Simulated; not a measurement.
# IrO3Y, LDA +U: a self-consistent calculation at fixed positions

Program: an electronic-structure code (development build), plane waves with its own PAW datasets. The cell is a known structure type with other elements put in, at an estimated volume. It was generated, and needn't be a real material.

## Input

Lengths are in Å, energies in eV and positions fractional. Keys for the starting density, mixing and convergence are left out.

```yaml
crystal:
  lattice:
    - [4.09492692, 0.0, 0.0]
    - [0.0, 4.09492692, 0.0]
    - [0.0, 0.0, 4.09492692]
  atoms:
    - { symbol: Ir, position: [0.0, 0.0, 0.0], spin: 4.0 }
    - { symbol: O, position: [0.5, 0.0, 0.0] }
    - { symbol: O, position: [0.0, 0.5, 0.0] }
    - { symbol: O, position: [0.0, 0.0, 0.5] }
    - { symbol: "Y", position: [0.5, 0.5, 0.5] }
kpoints:
  mp_grid: { grid: [5, 5, 5], shift: [0.5, 0.5, 0.5] }
magnetization:
  spin_polarized: true
scf:
  occupations: { method: fermi_dirac, width: 0.0264 }
hamiltonian:
  pseudopotentials: { kind: paw }
  xc: lda
  hubbard:
    projectors: all-electron-ortho-atomic
    sites: [{ species: Ir, l: d, u_eff: 3.47 }]
basis:
  ecutwfc: 420
```

## Result

- Free energy: -17071.9659 eV per cell, -3414.3932 eV per atom (its zero depends on the PAW datasets)
- Energy extrapolated to zero smearing: -17071.9659 eV per cell
- Valence electrons: 46
- k-points at the start of the run: 10
- Spin: collinear, with every site's spin moment under 0.01 μB

Electrons near each atom are the smooth valence density's integral over a sphere (radii in Å: Ir 1.40, O 0.95, Y 1.40). The spheres may overlap, only waves up to 11 Å⁻¹ are summed, and the values aren't ionic charges.

| Atom | Electrons |
|---|---|
| Ir 1 | 16.32 |
| O 2 | 5.63 |
| O 3 | 5.63 |
| O 4 | 5.63 |
| Y 5 | 8.46 |

Eigenvalues of the Hubbard occupation matrices (spin up; spin down):

- Ir 1 5d: 0.35 0.35 0.98 0.98 0.98; 0.35 0.35 0.98 0.98 0.98

Long-wave Fourier components of the smooth valence density, as its integral over the cell times exp(-iG·r), in electrons:

| h k l | d, Å | Re | Im |
|---|---|---|---|
| 0 0 1 | 4.095 | 10.8 | 0.00 |
| 0 1 0 | 4.095 | 10.8 | 0.00 |
| 1 0 0 | 4.095 | 10.8 | 0.00 |
| 0 1 1 | 2.896 | 10.1 | 0.00 |
| 0 1 -1 | 2.896 | 10.1 | 0.00 |
| 1 0 1 | 2.896 | 10.1 | 0.00 |
| 1 0 -1 | 2.896 | 10.1 | 0.00 |
| 1 1 0 | 2.896 | 10.1 | 0.00 |
| 1 -1 0 | 2.896 | 10.1 | 0.00 |
| 1 1 1 | 2.364 | -7.21 | 0.00 |
| 1 1 -1 | 2.364 | -7.21 | 0.00 |
| 1 -1 1 | 2.364 | -7.21 | 0.00 |
| 1 -1 -1 | 2.364 | -7.21 | 0.00 |
| 0 0 2 | 2.047 | 18.0 | 0.00 |

This state isn't known to be the ground state.
